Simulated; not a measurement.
# Eu6As8, PBE: a self-consistent calculation at fixed positions

Program: an electronic-structure code (development build), plane waves with its own PAW datasets. The cell is a known structure type with other elements put in, then strained and with its atoms displaced. It was generated, and needn't be a real material.

## Input

Lengths are in Å, energies in eV and positions fractional. Keys for the starting density, mixing and convergence are left out.

```yaml
crystal:
  lattice:
    - [-7.017223, -0.105886, 2.821435]
    - [0.032767, -0.034174, 5.723103]
    - [0.124365, 8.599714, 2.810675]
  atoms:
    - { symbol: Eu, position: [0.492288, 0.176236, 0.138449] }
    - { symbol: Eu, position: [0.470725, 0.851882, 0.845128] }
    - { symbol: Eu, position: [0.023271, 0.869919, 0.676212] }
    - { symbol: Eu, position: [0.015098, 0.584031, 0.330922] }
    - { symbol: As, position: [0.827541, 0.785044, 0.022599] }
    - { symbol: As, position: [0.185043, 0.685941, 9.5e-05] }
    - { symbol: As, position: [0.623452, 0.983491, 0.499278] }
    - { symbol: As, position: [0.350589, 0.072264, 0.481277] }
    - { symbol: As, position: [0.314416, 0.490363, 0.850511] }
    - { symbol: As, position: [0.675452, 0.585612, 0.148544] }
    - { symbol: As, position: [0.184227, 0.057955, 0.355029] }
    - { symbol: As, position: [0.79875, 0.52164, 0.666864] }
    - { symbol: Eu, position: [0.982924, 0.242824, 0.01144] }
    - { symbol: Eu, position: [0.527174, 0.429711, 0.541] }
kpoints:
  mp_grid: { grid: [3, 4, 2], shift: [0.5, 0.0, 0.5] }
magnetization:
  spin_polarized: false
scf:
  occupations: { method: fermi_dirac }
  lower_state_search: "off"
hamiltonian:
  pseudopotentials: { kind: paw }
  xc: pbe
basis:
  ecutwfc: 420
```

## Result

- Free energy: -91409.0893 eV per cell, -6529.2207 eV per atom (its zero depends on the PAW datasets)
- Energy extrapolated to zero smearing: -91406.6416 eV per cell
- Valence electrons: 222
- k-points at the start of the run: 12
- Spin: not polarised

Electrons near each atom are the smooth valence density's integral over a sphere (radii in Å: Eu 1.40, As 1.40). The spheres may overlap, only waves up to 11 Å⁻¹ are summed, and the values aren't ionic charges.

| Atom | Electrons |
|---|---|
| Eu 1 | 14.84 |
| Eu 2 | 14.89 |
| Eu 3 | 14.83 |
| Eu 4 | 14.80 |
| As 5 | 14.81 |
| As 6 | 14.80 |
| As 7 | 14.90 |
| As 8 | 15.88 |
| As 9 | 14.86 |
| As 10 | 14.71 |
| As 11 | 15.26 |
| As 12 | 14.15 |
| Eu 13 | 14.78 |
| Eu 14 | 14.94 |

Long-wave Fourier components of the smooth valence density, as its integral over the cell times exp(-iG·r), in electrons:

| h k l | d, Å | Re | Im |
|---|---|---|---|
| 0 0 1 | 8.614 | 5.79 | 1.60 |
| 1 0 0 | 7.032 | -7.86 | -4.66 |
| 1 0 -1 | 5.516 | 13.0 | 5.59 |
| 1 0 1 | 5.381 | 14.9 | -4.41 |
| 0 1 0 | 5.088 | -2.62 | 19.1 |
| 0 1 1 | 5.083 | -37.9 | 10.2 |
| 1 1 0 | 5.077 | -21.6 | 0.59 |
| 1 1 1 | 5.019 | 4.23 | 29.0 |
| 0 0 2 | 4.307 | 33.8 | -7.32 |
| 1 1 -1 | 3.927 | 10.9 | -15.6 |
| 0 1 -1 | 3.907 | -2.07 | 22.6 |
| 0 1 2 | 3.900 | 12.4 | 2.95 |
| 1 1 2 | 3.847 | -0.61 | 0.57 |
| 1 0 -2 | 3.715 | -56.6 | -3.39 |

This state isn't known to be the ground state.
